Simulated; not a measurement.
# Al3Y3Ge2Co, PBE: a self-consistent calculation at fixed positions

Program: an electronic-structure code (development build), plane waves with its own PAW datasets. The cell is a known structure type with other elements put in, then strained and with its atoms displaced. It was generated, and needn't be a real material.

## Input

Lengths are in Å, energies in eV and positions fractional. Keys for the starting density, mixing and convergence are left out.

```yaml
crystal:
  lattice:
    - [6.885501, -0.084314, 0.028109]
    - [-0.084314, 6.874686, -0.000877]
    - [0.016815, -0.000525, 4.030919]
  atoms:
    - { symbol: Al, position: [0.229769, 0.014022, 0.507919] }
    - { symbol: Al, position: [0.781349, 0.770291, 0.483809] }
    - { symbol: Al, position: [0.005022, 0.232878, 0.501573] }
    - { symbol: "Y", position: [0.598461, 0.993943, 0.998039] }
    - { symbol: "Y", position: [0.407387, 0.394688, 0.001587] }
    - { symbol: "Y", position: [0.997396, 0.607951, 0.979973] }
    - { symbol: Ge, position: [0.332257, 0.66814, 0.492409] }
    - { symbol: Ge, position: [0.671171, 0.333902, 0.510916] }
    - { symbol: Co, position: [0.006869, 0.002928, 0.998741] }
kpoints:
  mp_grid: { grid: [3, 3, 5], shift: [0.0, 0.0, 0.5] }
magnetization:
  spin_polarized: false
scf:
  occupations: { method: methfessel_paxton, width: 0.0159 }
  lower_state_search: "off"
hamiltonian:
  pseudopotentials: { kind: paw }
  xc: pbe
basis:
  ecutwfc: 420
```

## Result

- Free energy: -26874.6344 eV per cell, -2986.0705 eV per atom (its zero depends on the PAW datasets)
- Energy extrapolated to zero smearing: -26874.6344 eV per cell
- Valence electrons: 87
- k-points at the start of the run: 23
- Spin: not polarised

Electrons near each atom are the smooth valence density's integral over a sphere (radii in Å: Al 1.40, Y 1.40, Ge 1.40, Co 1.39). The spheres may overlap, only waves up to 11 Å⁻¹ are summed, and the values aren't ionic charges.

| Atom | Electrons |
|---|---|
| Al 1 | 2.34 |
| Al 2 | 2.11 |
| Al 3 | 2.33 |
| Y 4 | 8.95 |
| Y 5 | 9.04 |
| Y 6 | 9.01 |
| Ge 7 | 12.97 |
| Ge 8 | 13.04 |
| Co 9 | 16.61 |

Long-wave Fourier components of the smooth valence density, as its integral over the cell times exp(-iG·r), in electrons:

| h k l | d, Å | Re | Im |
|---|---|---|---|
| 1 0 0 | 6.884 | 0.42 | -0.19 |
| 0 1 0 | 6.873 | 0.65 | 0.09 |
| 1 -1 0 | 4.925 | 0.55 | -1.31 |
| 1 1 0 | 4.805 | 27.3 | 12.6 |
| 0 0 1 | 4.031 | 9.14 | 1.20 |
| 1 0 1 | 3.491 | 17.5 | 0.47 |
| 0 1 -1 | 3.477 | 18.8 | 0.55 |
| 0 1 1 | 3.477 | 20.1 | -0.34 |
| 1 0 -1 | 3.466 | 19.5 | -1.09 |
| 2 0 0 | 3.442 | 12.0 | -0.83 |
| 0 2 0 | 3.437 | 10.8 | -0.07 |
| 1 -1 1 | 3.128 | 20.7 | -1.60 |
| 1 -1 -1 | 3.110 | 17.8 | -0.22 |
| 2 -1 0 | 3.108 | 25.1 | -11.7 |

This state isn't known to be the ground state.
